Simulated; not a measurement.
# Cd2Au2Sn4Mg2, a composed functional: a self-consistent calculation at fixed positions

Program: an electronic-structure code (development build), plane waves with its own PAW datasets. The cell is a known structure type with other elements put in, at an estimated volume. It was generated, and needn't be a real material.

## Input

Lengths are in Å, energies in eV and positions fractional. Keys for the starting density, mixing and convergence are left out.

```yaml
crystal:
  lattice:
    - [6.192176, 0.0, 0.0]
    - [3.096088, -6.609986, 0.0]
    - [0.0, 0.0, -5.678239]
  atoms:
    - { symbol: Cd, position: [0.75, 0.0, 0.5] }
    - { symbol: Cd, position: [0.25, 0.0, 0.5] }
    - { symbol: Au, position: [0.5, 0.0, 0.0] }
    - { symbol: Au, position: [0.0, 0.0, 0.0] }
    - { symbol: Sn, position: [0.6087, 0.7826, 0.7119] }
    - { symbol: Sn, position: [0.8913, 0.2174, 0.7119] }
    - { symbol: Sn, position: [0.3913, 0.2174, 0.2881] }
    - { symbol: Sn, position: [0.1087, 0.7826, 0.2881] }
    - { symbol: Mg, position: [0.25, 0.5, 0.7719] }
    - { symbol: Mg, position: [0.75, 0.5, 0.2281] }
kpoints:
  mp_grid: { grid: [3, 3, 3], shift: [0.0, 0.5, 0.0] }
magnetization:
  spin_polarized: false
scf:
  occupations: { method: cold, width: 0.011 }
  lower_state_search: "off"
hamiltonian:
  pseudopotentials: { kind: paw }
  xc:
    exchange: { pbe: { weight: 1.0, kappa: 0.839, mu: 0.2008 } }
    correlation: pbe
basis:
  ecutwfc: 420
```

## Result

- Free energy: -70583.6613 eV per cell, -7058.3661 eV per atom (its zero depends on the PAW datasets)
- Energy extrapolated to zero smearing: -70583.6612 eV per cell
- Valence electrons: 154
- k-points at the start of the run: 8
- Spin: not polarised

Electrons near each atom are the smooth valence density's integral over a sphere (radii in Å: Cd 1.40, Au 1.40, Sn 1.40, Mg 1.40). The spheres may overlap, only waves up to 11 Å⁻¹ are summed, and the values aren't ionic charges.

| Atom | Electrons |
|---|---|
| Cd 1 | 19.44 |
| Cd 2 | 19.44 |
| Au 3 | 18.53 |
| Au 4 | 18.53 |
| Sn 5 | 12.92 |
| Sn 6 | 12.92 |
| Sn 7 | 12.92 |
| Sn 8 | 12.92 |
| Mg 9 | 8.64 |
| Mg 10 | 8.64 |

Long-wave Fourier components of the smooth valence density, as its integral over the cell times exp(-iG·r), in electrons:

| h k l | d, Å | Re | Im |
|---|---|---|---|
| 0 1 0 | 6.610 | 62.4 | 0.00 |
| 0 0 1 | 5.678 | -11.1 | 0.00 |
| 0 1 1 | 4.307 | -6.80 | 0.00 |
| 0 1 -1 | 4.307 | -6.80 | 0.00 |
| 1 0 1 | 3.990 | -9.00 | 0.00 |
| 1 0 -1 | 3.990 | 9.00 | 0.00 |
| 1 1 1 | 3.990 | 9.00 | 0.00 |
| 1 1 -1 | 3.990 | -9.00 | 0.00 |
| 0 2 0 | 3.305 | 36.1 | 0.00 |
| 2 1 0 | 3.096 | 44.4 | 0.00 |
| 1 2 1 | 3.035 | 42.2 | 0.00 |
| 1 2 -1 | 3.035 | -42.2 | 0.00 |
| 1 -1 1 | 3.035 | -42.2 | 0.00 |
| 1 -1 -1 | 3.035 | 42.2 | 0.00 |

This state isn't known to be the ground state.
